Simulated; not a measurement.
# In2ZnTe3, PBE0: a self-consistent calculation at fixed positions

Program: an electronic-structure code (development build), plane waves with its own PAW datasets. The cell is a crystal's, with a point defect. It was generated, and needn't be a real material.

## Input

Lengths are in Å, energies in eV and positions fractional. Keys for the starting density, mixing and convergence are left out.

```yaml
crystal:
  lattice:
    - [-0.001606, 6.132692, 0.002841]
    - [6.129878, -0.001606, -0.011852]
    - [3.075984, 3.062703, -6.124518]
  atoms:
    - { symbol: In, position: [0.475835, 0.497709, 0.011199] }
    - { symbol: In, position: [0.750975, 0.235386, 0.495533] }
    - { symbol: Zn, position: [0.987276, 0.99476, 0.008223] }
    - { symbol: Te, position: [0.381373, 0.378336, 0.729143] }
    - { symbol: Te, position: [0.631421, 0.132952, 0.241411] }
    - { symbol: Te, position: [0.877206, 0.861084, 0.748805] }
kpoints:
  mp_grid: { grid: [2, 2, 2], shift: [0, 0, 0] }
magnetization:
  spin_polarized: false
scf:
  occupations: { method: fermi_dirac }
hamiltonian:
  pseudopotentials: { kind: paw }
  xc: pbe0
basis:
  ecutwfc: 420
```

## Result

The hybrid ran on the mesh above. Its free energy and density were then corrected to a 4×4×3 mesh, by adding the change that a PBE run showed between the two meshes.

- Free energy: -35471.5373 eV per cell, -5911.9229 eV per atom (its zero depends on the PAW datasets)
- Valence electrons: 86
- k-points at the start of the run: 8
- Spin: not polarised

Electrons near each atom are the smooth valence density's integral over a sphere (radii in Å: In 1.40, Zn 1.40, Te 1.40). The spheres may overlap, only waves up to 11 Å⁻¹ are summed, and the values aren't ionic charges.

| Atom | Electrons |
|---|---|
| In 1 | 11.48 |
| In 2 | 11.52 |
| Zn 3 | 11.00 |
| Te 4 | 14.19 |
| Te 5 | 14.28 |
| Te 6 | 14.21 |

Long-wave Fourier components of the smooth valence density, as its integral over the cell times exp(-iG·r), in electrons:

| h k l | d, Å | Re | Im |
|---|---|---|---|
| 0 0 1 | 6.120 | 9.56 | 12.1 |
| 0 1 1 | 5.489 | -10.7 | 1.66 |
| 1 0 0 | 5.485 | -9.31 | 19.8 |
| 1 0 1 | 5.481 | 10.2 | -0.65 |
| 0 1 0 | 5.473 | 8.64 | -19.3 |
| 1 -1 0 | 4.337 | 21.7 | 1.30 |
| 1 1 1 | 4.334 | -2.27 | -1.83 |
| 1 -1 -1 | 3.544 | 22.5 | -30.4 |
| 1 1 2 | 3.541 | 29.4 | -30.5 |
| 1 1 0 | 3.534 | 26.8 | 35.2 |
| 1 -1 1 | 3.533 | 25.4 | 32.0 |
| 0 1 2 | 3.402 | -7.03 | 0.18 |
| 1 0 -1 | 3.398 | -6.25 | -14.5 |
| 1 0 2 | 3.396 | 6.21 | 2.50 |

This state isn't known to be the ground state.
